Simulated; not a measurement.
# AlLiSi, PBE: a self-consistent calculation at fixed positions

Program: an electronic-structure code (development build), plane waves with its own PAW datasets. The cell matches entry 8103924 of the Crystallography Open Database, at 1.025 times its volume per atom.

## Input

Lengths are in Å, energies in eV and positions fractional. Keys for the starting density, mixing and convergence are left out.

```yaml
crystal:
  lattice:
    - [0.0, 2.989662, 2.989662]
    - [2.989662, 0.0, 2.989662]
    - [2.989662, 2.989662, 0.0]
  atoms:
    - { symbol: Al, position: [0.0, 0.0, 0.0] }
    - { symbol: Li, position: [0.5, 0.5, 0.5] }
    - { symbol: Si, position: [0.25, 0.25, 0.25] }
kpoints:
  mp_grid: { grid: [5, 5, 5], shift: [0.0, 0.0, 0.0] }
magnetization:
  spin_polarized: false
scf:
  occupations: { method: fermi_dirac, width: 0.1452 }
  lower_state_search: "off"
hamiltonian:
  pseudopotentials: { kind: paw }
  xc: pbe
basis:
  ecutwfc: 420
```

## Result

- Free energy: -1378.6163 eV per cell, -459.5388 eV per atom (its zero depends on the PAW datasets)
- Energy extrapolated to zero smearing: -1378.6080 eV per cell
- Valence electrons: 10
- k-points at the start of the run: 10
- Spin: not polarised

Electrons near each atom are the smooth valence density's integral over a sphere (radii in Å: Al 1.40, Li 1.40, Si 1.40). The spheres may overlap, only waves up to 11 Å⁻¹ are summed, and the values aren't ionic charges.

| Atom | Electrons |
|---|---|
| Al 1 | 2.05 |
| Li 2 | 2.87 |
| Si 3 | 3.41 |

Long-wave Fourier components of the smooth valence density, as its integral over the cell times exp(-iG·r), in electrons:

| h k l | d, Å | Re | Im |
|---|---|---|---|
| 0 0 1 | 3.452 | -1.19 | -1.59 |
| 0 1 0 | 3.452 | -1.19 | -1.59 |
| 1 0 0 | 3.452 | -1.19 | -1.59 |
| 1 1 1 | 3.452 | -1.19 | 1.59 |
| 0 1 1 | 2.990 | 1.21 | 0.00 |
| 1 0 1 | 2.990 | 1.21 | 0.00 |
| 1 1 0 | 2.990 | 1.21 | 0.00 |
| 0 1 -1 | 2.114 | 1.52 | 0.00 |
| 1 0 -1 | 2.114 | 1.52 | 0.00 |
| 1 1 2 | 2.114 | 1.52 | 0.00 |
| 1 2 1 | 2.114 | 1.52 | 0.00 |
| 1 -1 0 | 2.114 | 1.52 | 0.00 |
| 2 1 1 | 2.114 | 1.52 | 0.00 |
| 0 1 2 | 1.803 | -1.59 | -0.20 |

This state isn't known to be the ground state.
